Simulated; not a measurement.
# Co2Ni2O8, PBE +U: a self-consistent calculation at fixed positions

Program: an electronic-structure code (development build), plane waves with its own PAW datasets. The cell is a known structure type with other elements put in, at an estimated volume. It was generated, and needn't be a real material.

## Input

Lengths are in Å, energies in eV and positions fractional. Keys for the starting density, mixing and convergence are left out.

```yaml
crystal:
  lattice:
    - [4.424524, 0.0, 0.0]
    - [0.0, 5.40398407, 0.0]
    - [-0.02503238, 0.0, 4.61093161]
  atoms:
    - { symbol: Co, position: [0.0, 0.8119, 0.25], spin: 3.0 }
    - { symbol: Co, position: [0.0, 0.1881, 0.75], spin: 3.0 }
    - { symbol: Ni, position: [0.5, 0.69182, 0.75], spin: -2.0 }
    - { symbol: Ni, position: [0.5, 0.30818, 0.25], spin: -2.0 }
    - { symbol: O, position: [0.2538, 0.6236, 0.4014], spin: 0.0 }
    - { symbol: O, position: [0.7462, 0.6236, 0.0986], spin: 0.0 }
    - { symbol: O, position: [0.7462, 0.3764, 0.5986], spin: 0.0 }
    - { symbol: O, position: [0.2538, 0.3764, 0.9014], spin: 0.0 }
    - { symbol: O, position: [0.7835, 0.895, 0.5603], spin: 0.0 }
    - { symbol: O, position: [0.2165, 0.895, 0.9397], spin: 0.0 }
    - { symbol: O, position: [0.2165, 0.105, 0.4397], spin: 0.0 }
    - { symbol: O, position: [0.7835, 0.105, 0.0603], spin: 0.0 }
kpoints:
  mp_grid: { grid: [4, 4, 4], shift: [0.0, 0.5, 0.5] }
magnetization:
  spin_polarized: true
scf:
  occupations: { method: fermi_dirac }
hamiltonian:
  pseudopotentials: { kind: paw }
  xc: pbe
  hubbard:
    projectors: all-electron-ortho-atomic
    sites:
      - { species: Co, l: d, u: 6.1, j: 0.58 }
      - { species: Ni, l: d, u: 7.59, j: 0.99 }
basis:
  ecutwfc: 420
```

## Result

- Free energy: -26445.0807 eV per cell, -2203.7567 eV per atom (its zero depends on the PAW datasets)
- Energy extrapolated to zero smearing: -26445.0125 eV per cell
- Valence electrons: 118
- k-points at the start of the run: 16
- Spin: collinear
- Total spin moment of the cell: about 2.0 μB

Electrons near each atom are the smooth valence density's integral over a sphere (radii in Å: Co 1.39, Ni 1.38, O 0.95). The spheres may overlap, only waves up to 11 Å⁻¹ are summed, and the values aren't ionic charges. The spin moments are the program's own, from other spheres that don't overlap.

| Atom | Electrons | Spin moment, μB |
|---|---|---|
| Co 1 | 19.18 | 0.59 |
| Co 2 | 19.18 | 0.59 |
| Ni 3 | 18.06 | -1.50 |
| Ni 4 | 18.06 | -1.50 |
| O 5 | 5.67 | 0.43 |
| O 6 | 5.67 | 0.43 |
| O 7 | 5.67 | 0.43 |
| O 8 | 5.67 | 0.43 |
| O 9 | 5.63 | 0.39 |
| O 10 | 5.63 | 0.39 |
| O 11 | 5.63 | 0.39 |
| O 12 | 5.63 | 0.39 |

Long-wave Fourier components of the smooth valence density, as its integral over the cell times exp(-iG·r), in electrons:

| h k l | d, Å | Re | Im |
|---|---|---|---|
| 0 1 0 | 5.404 | 1.63 | 0.00 |
| 1 0 0 | 4.425 | 1.81 | 0.00 |
| 0 1 1 | 3.508 | 1.25 | 0.00 |
| 0 1 -1 | 3.508 | -1.25 | 0.00 |
| 1 1 0 | 3.423 | 23.4 | 0.00 |
| 1 -1 0 | 3.423 | 23.4 | 0.00 |
| 1 1 -1 | 2.754 | -45.1 | 0.00 |
| 1 -1 -1 | 2.754 | 45.1 | 0.00 |
| 1 1 1 | 2.743 | 44.6 | 0.00 |
| 1 -1 1 | 2.743 | -44.6 | 0.00 |
| 0 2 0 | 2.702 | -31.3 | 0.00 |
| 0 2 1 | 2.331 | 17.1 | 0.00 |
| 0 2 -1 | 2.331 | -17.1 | 0.00 |
| 1 2 0 | 2.306 | 2.86 | 0.00 |

This state isn't known to be the ground state.
